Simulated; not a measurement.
# Sc2Si4, PBE: a self-consistent calculation at fixed positions

Program: an electronic-structure code (development build), plane waves with its own PAW datasets. The cell is strained, with displaced atoms. It was generated, and needn't be a real material.

## Input

Lengths are in Å, energies in eV and positions fractional. Keys for the starting density, mixing and convergence are left out.

```yaml
crystal:
  lattice:
    - [3.759644, -0.008761, -4.013292]
    - [-1.775596, 3.225499, 0.105558]
    - [3.314199, -0.007718, 3.592766]
  atoms:
    - { symbol: Sc, position: [0.001582, 0.995038, 0.012148] }
    - { symbol: Sc, position: [0.488612, 0.924101, 0.473444] }
    - { symbol: Si, position: [0.421015, 0.625962, 0.891943] }
    - { symbol: Si, position: [0.896939, 0.677022, 0.410733] }
    - { symbol: Si, position: [0.050796, 0.306518, 0.570085] }
    - { symbol: Si, position: [0.602604, 0.353456, 0.121603] }
kpoints:
  mp_grid: { grid: [4, 6, 4], shift: [0.0, 0.0, 0.0] }
magnetization:
  spin_polarized: false
scf:
  occupations: { method: fermi_dirac }
  lower_state_search: "off"
hamiltonian:
  pseudopotentials: { kind: paw }
  xc: pbe
basis:
  ecutwfc: 420
```

## Result

- Free energy: -6812.7956 eV per cell, -1135.4659 eV per atom (its zero depends on the PAW datasets)
- Energy extrapolated to zero smearing: -6812.7545 eV per cell
- Valence electrons: 38
- k-points at the start of the run: 52
- Spin: not polarised

Electrons near each atom are the smooth valence density's integral over a sphere (radii in Å: Sc 1.40, Si 1.40). The spheres may overlap, only waves up to 11 Å⁻¹ are summed, and the values aren't ionic charges.

| Atom | Electrons |
|---|---|
| Sc 1 | 9.86 |
| Sc 2 | 9.91 |
| Si 3 | 4.09 |
| Si 4 | 4.74 |
| Si 5 | 4.34 |
| Si 6 | 4.48 |

Long-wave Fourier components of the smooth valence density, as its integral over the cell times exp(-iG·r), in electrons:

| h k l | d, Å | Re | Im |
|---|---|---|---|
| 1 0 0 | 5.040 | 0.20 | 0.40 |
| 0 0 1 | 4.555 | -0.55 | -2.52 |
| 1 0 -1 | 3.783 | 7.72 | -0.50 |
| 1 -1 0 | 3.387 | 1.31 | 2.47 |
| 0 1 -1 | 3.228 | 0.00 | -1.40 |
| 0 1 0 | 3.221 | 9.85 | 3.20 |
| 1 -1 1 | 3.094 | 10.1 | -2.35 |
| 1 0 1 | 3.082 | 10.9 | 0.74 |
| 2 -1 0 | 2.526 | 11.8 | -1.98 |
| 2 0 0 | 2.520 | 11.9 | 0.82 |
| 1 1 -1 | 2.453 | 11.1 | 2.54 |
| 1 -1 -1 | 2.453 | 10.9 | -2.69 |
| 2 0 -1 | 2.424 | 0.01 | 0.07 |
| 1 1 0 | 2.329 | 0.90 | -2.74 |

This state isn't known to be the ground state.
